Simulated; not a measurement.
# H4Ca8N4, r2SCAN: a self-consistent calculation at fixed positions

Program: an electronic-structure code (development build), plane waves with its own PAW datasets. The cell is strained, with displaced atoms. It was generated, and needn't be a real material.

## Input

Lengths are in Å, energies in eV and positions fractional. Keys for the starting density, mixing and convergence are left out.

```yaml
crystal:
  lattice:
    - [-0.029236, 5.284714, 5.228261]
    - [5.198266, 0.003453, 5.195572]
    - [5.214464, 5.268223, -0.012745]
  atoms:
    - { symbol: H, position: [0.031921, 0.988503, 0.986721] }
    - { symbol: H, position: [0.522575, 0.977127, 0.018379] }
    - { symbol: H, position: [0.003612, 0.011928, 0.484915] }
    - { symbol: H, position: [0.997908, 0.540298, 0.985284] }
    - { symbol: Ca, position: [0.228004, 0.250269, 0.288426] }
    - { symbol: Ca, position: [0.218522, 0.752858, 0.813913] }
    - { symbol: Ca, position: [0.28547, 0.24, 0.707978] }
    - { symbol: Ca, position: [0.72064, 0.275236, 0.752718] }
    - { symbol: Ca, position: [0.773364, 0.216224, 0.229571] }
    - { symbol: Ca, position: [0.737357, 0.764653, 0.724682] }
    - { symbol: Ca, position: [0.290854, 0.740949, 0.224822] }
    - { symbol: Ca, position: [0.759191, 0.796715, 0.20989] }
    - { symbol: "N", position: [0.508841, 0.503024, 0.497156] }
    - { symbol: "N", position: [0.971354, 0.571596, 0.458847] }
    - { symbol: "N", position: [0.478169, 0.47062, 0.025325] }
    - { symbol: "N", position: [0.498153, 0.067826, 0.445413] }
kpoints:
  mp_grid: { grid: [3, 3, 3], shift: [0.0, 0.5, 0.0] }
magnetization:
  spin_polarized: false
scf:
  occupations: { method: fermi_dirac }
  lower_state_search: "off"
hamiltonian:
  pseudopotentials: { kind: paw }
  xc: r2scan
basis:
  ecutwfc: 500
```

## Result

- Free energy: -16185.6117 eV per cell, -1011.6007 eV per atom (its zero depends on the PAW datasets)
- Energy extrapolated to zero smearing: -16185.5677 eV per cell
- Valence electrons: 104
- k-points at the start of the run: 14
- Spin: not polarised

Electrons near each atom are the smooth valence density's integral over a sphere (radii in Å: H 0.66, Ca 1.40, N 1.02). The spheres may overlap, only waves up to 11 Å⁻¹ are summed, and the values aren't ionic charges.

| Atom | Electrons |
|---|---|
| H 1 | 0.67 |
| H 2 | 0.64 |
| H 3 | 0.62 |
| H 4 | 0.63 |
| Ca 5 | 8.54 |
| Ca 6 | 8.45 |
| Ca 7 | 8.52 |
| Ca 8 | 8.48 |
| Ca 9 | 8.51 |
| Ca 10 | 8.43 |
| Ca 11 | 8.47 |
| Ca 12 | 8.48 |
| N 13 | 4.55 |
| N 14 | 4.61 |
| N 15 | 4.65 |
| N 16 | 4.72 |

Long-wave Fourier components of the smooth valence density, as its integral over the cell times exp(-iG·r), in electrons:

| h k l | d, Å | Re | Im |
|---|---|---|---|
| 1 0 0 | 6.078 | -9.73 | 0.82 |
| 0 0 1 | 6.053 | -5.38 | -4.24 |
| 1 1 1 | 6.033 | 14.6 | 0.93 |
| 0 1 0 | 6.028 | -4.22 | -0.34 |
| 1 0 1 | 5.275 | 0.27 | -1.78 |
| 0 1 1 | 5.221 | 0.56 | 4.10 |
| 1 1 0 | 5.218 | 0.68 | 7.97 |
| 2 1 1 | 3.717 | 0.41 | 3.22 |
| 1 -1 0 | 3.715 | 1.77 | -2.36 |
| 1 0 -1 | 3.707 | 1.12 | 1.07 |
| 1 1 2 | 3.706 | 0.77 | 2.28 |
| 0 1 -1 | 3.703 | 0.56 | 8.61 |
| 1 2 1 | 3.675 | 1.39 | -2.99 |
| 2 0 1 | 3.183 | -0.15 | -3.00 |

This state isn't known to be the ground state.
